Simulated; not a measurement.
# Os6In10, r2SCAN: a self-consistent calculation at fixed positions

Program: an electronic-structure code (development build), plane waves with its own PAW datasets. The cell is a known structure type with other elements put in, then strained and with its atoms displaced. It was generated, and needn't be a real material.

## Input

Lengths are in Å, energies in eV and positions fractional. Keys for the starting density, mixing and convergence are left out.

```yaml
crystal:
  lattice:
    - [-0.149555, 7.930836, -0.098365]
    - [8.054938, -0.149555, -0.051023]
    - [3.990549, 3.963626, -5.77539]
  atoms:
    - { symbol: Os, position: [0.812739, 0.296907, 0.035487] }
    - { symbol: Os, position: [0.356468, 0.16978, 0.979109] }
    - { symbol: Os, position: [0.143812, 0.651488, 0.020716] }
    - { symbol: Os, position: [0.619306, 0.87674, 0.020316] }
    - { symbol: In, position: [0.76756, 0.316606, 0.700976] }
    - { symbol: In, position: [0.31552, 0.523846, 0.658336] }
    - { symbol: In, position: [0.491523, 0.035103, 0.682508] }
    - { symbol: In, position: [0.040038, 0.825914, 0.645686] }
    - { symbol: In, position: [0.678855, 0.484249, 0.336824] }
    - { symbol: In, position: [0.21145, 0.676637, 0.324049] }
    - { symbol: In, position: [0.967808, 0.194903, 0.330352] }
    - { symbol: In, position: [0.482817, 0.971653, 0.330888] }
    - { symbol: In, position: [0.032151, 0.978795, 0.992405] }
    - { symbol: In, position: [0.492248, 0.493442, 0.998582] }
    - { symbol: Os, position: [0.234461, 0.246669, 0.514161] }
    - { symbol: Os, position: [0.722607, 0.725268, 0.526765] }
kpoints:
  mp_grid: { grid: [3, 3, 3], shift: [0.0, 0.0, 0.0] }
magnetization:
  spin_polarized: false
scf:
  occupations: { method: fermi_dirac }
  lower_state_search: "off"
hamiltonian:
  pseudopotentials: { kind: paw }
  xc: r2scan
basis:
  ecutwfc: 500
```

## Result

- Free energy: -124486.7900 eV per cell, -7780.4244 eV per atom (its zero depends on the PAW datasets)
- Energy extrapolated to zero smearing: -124486.4682 eV per cell
- Valence electrons: 226
- k-points at the start of the run: 14
- Spin: not polarised

Electrons near each atom are the smooth valence density's integral over a sphere (radii in Å: Os 1.40, In 1.40). The spheres may overlap, only waves up to 11 Å⁻¹ are summed, and the values aren't ionic charges.

| Atom | Electrons |
|---|---|
| Os 1 | 14.53 |
| Os 2 | 14.64 |
| Os 3 | 14.57 |
| Os 4 | 14.57 |
| In 5 | 11.51 |
| In 6 | 11.41 |
| In 7 | 11.43 |
| In 8 | 11.32 |
| In 9 | 11.37 |
| In 10 | 11.48 |
| In 11 | 11.34 |
| In 12 | 11.58 |
| In 13 | 11.45 |
| In 14 | 11.41 |
| Os 15 | 14.49 |
| Os 16 | 14.49 |

Long-wave Fourier components of the smooth valence density, as its integral over the cell times exp(-iG·r), in electrons:

| h k l | d, Å | Re | Im |
|---|---|---|---|
| 0 1 1 | 6.618 | 10.6 | -2.47 |
| 1 0 1 | 6.586 | 1.04 | -3.31 |
| 0 1 0 | 6.534 | 1.77 | -4.33 |
| 1 0 0 | 6.430 | -12.1 | -4.75 |
| 1 -1 0 | 5.757 | -5.95 | -3.20 |
| 0 0 1 | 5.699 | 7.17 | -0.65 |
| 1 1 1 | 5.544 | 2.14 | 7.20 |
| 1 -1 1 | 4.068 | -2.86 | 6.45 |
| 1 -1 -1 | 4.032 | -24.4 | -8.95 |
| 1 1 2 | 4.029 | -1.33 | 4.71 |
| 0 2 1 | 4.025 | 4.62 | 4.70 |
| 2 0 1 | 3.962 | 11.2 | -1.97 |
| 1 1 0 | 3.921 | 3.19 | -0.37 |
| 1 -2 -1 | 3.472 | -2.51 | 0.33 |

This state isn't known to be the ground state.
